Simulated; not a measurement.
# PbTiO3, r2SCAN +U: a self-consistent calculation at fixed positions

Program: an electronic-structure code (development build), plane waves with its own PAW datasets. The cell is strained, with displaced atoms. It was generated, and needn't be a real material.

## Input

Lengths are in Å, energies in eV and positions fractional. Keys for the starting density, mixing and convergence are left out.

```yaml
crystal:
  lattice:
    - [3.94425, 0.041254, 0.043219]
    - [0.041254, 3.889822, 0.045144]
    - [0.044083, 0.046046, 4.016839]
  atoms:
    - { symbol: Pb, position: [0.992364, 0.015988, 0.012006] }
    - { symbol: Ti, position: [0.541188, 0.51805, 0.526622] }
    - { symbol: O, position: [0.475019, 0.506691, 0.054217] }
    - { symbol: O, position: [0.503158, 0.991626, 0.571168] }
    - { symbol: O, position: [0.010382, 0.506029, 0.571735] }
kpoints:
  mp_grid: { grid: [5, 5, 5], shift: [0.0, 0.5, 0.5] }
magnetization:
  spin_polarized: true
  magnetic_field: -4.23
scf:
  occupations: { method: fermi_dirac }
hamiltonian:
  pseudopotentials: { kind: paw }
  xc: r2scan
  hubbard:
    projectors: all-electron-ortho-atomic
    sites:
      - { species: Ti, l: d, u_eff: 5.66 }
      - { species: O, l: p, u_eff: 5.69 }
basis:
  ecutwfc: 500
```

## Result

- Free energy: -16124.3402 eV per cell, -3224.8680 eV per atom (its zero depends on the PAW datasets)
- Energy extrapolated to zero smearing: -16124.3402 eV per cell
- Valence electrons: 44
- k-points at the start of the run: 63
- Spin: collinear, with every site's spin moment under 0.01 μB

Electrons near each atom are the smooth valence density's integral over a sphere (radii in Å: Pb 1.40, Ti 1.40, O 0.95). The spheres may overlap, only waves up to 11 Å⁻¹ are summed, and the values aren't ionic charges.

| Atom | Electrons |
|---|---|
| Pb 1 | 11.74 |
| Ti 2 | 11.66 |
| O 3 | 5.82 |
| O 4 | 5.87 |
| O 5 | 5.86 |

Long-wave Fourier components of the smooth valence density, as the integral over the cell of the density times exp(-iG·r), in electrons:

| h k l | d, Å | Re | Im |
|---|---|---|---|
| 0 0 1 | 4.015 | -3.43 | 3.46 |
| 1 0 0 | 3.943 | -3.95 | 1.53 |
| 0 1 0 | 3.888 | -4.25 | 0.72 |
| 1 0 1 | 2.844 | 8.79 | -1.96 |
| 0 1 1 | 2.826 | 8.93 | -1.80 |
| 1 1 0 | 2.798 | 8.60 | -1.95 |
| 1 0 -1 | 2.784 | 9.44 | -1.67 |
| 0 1 -1 | 2.762 | 9.32 | -1.43 |
| 1 -1 0 | 2.740 | 8.66 | 1.36 |
| 1 1 1 | 2.330 | 11.0 | -2.17 |
| 1 -1 -1 | 2.265 | 9.56 | 5.79 |
| 1 -1 1 | 2.262 | 10.1 | -1.97 |
| 1 1 -1 | 2.262 | 9.87 | 5.81 |
| 0 0 2 | 2.008 | 15.1 | -9.11 |

This state isn't known to be the ground state.
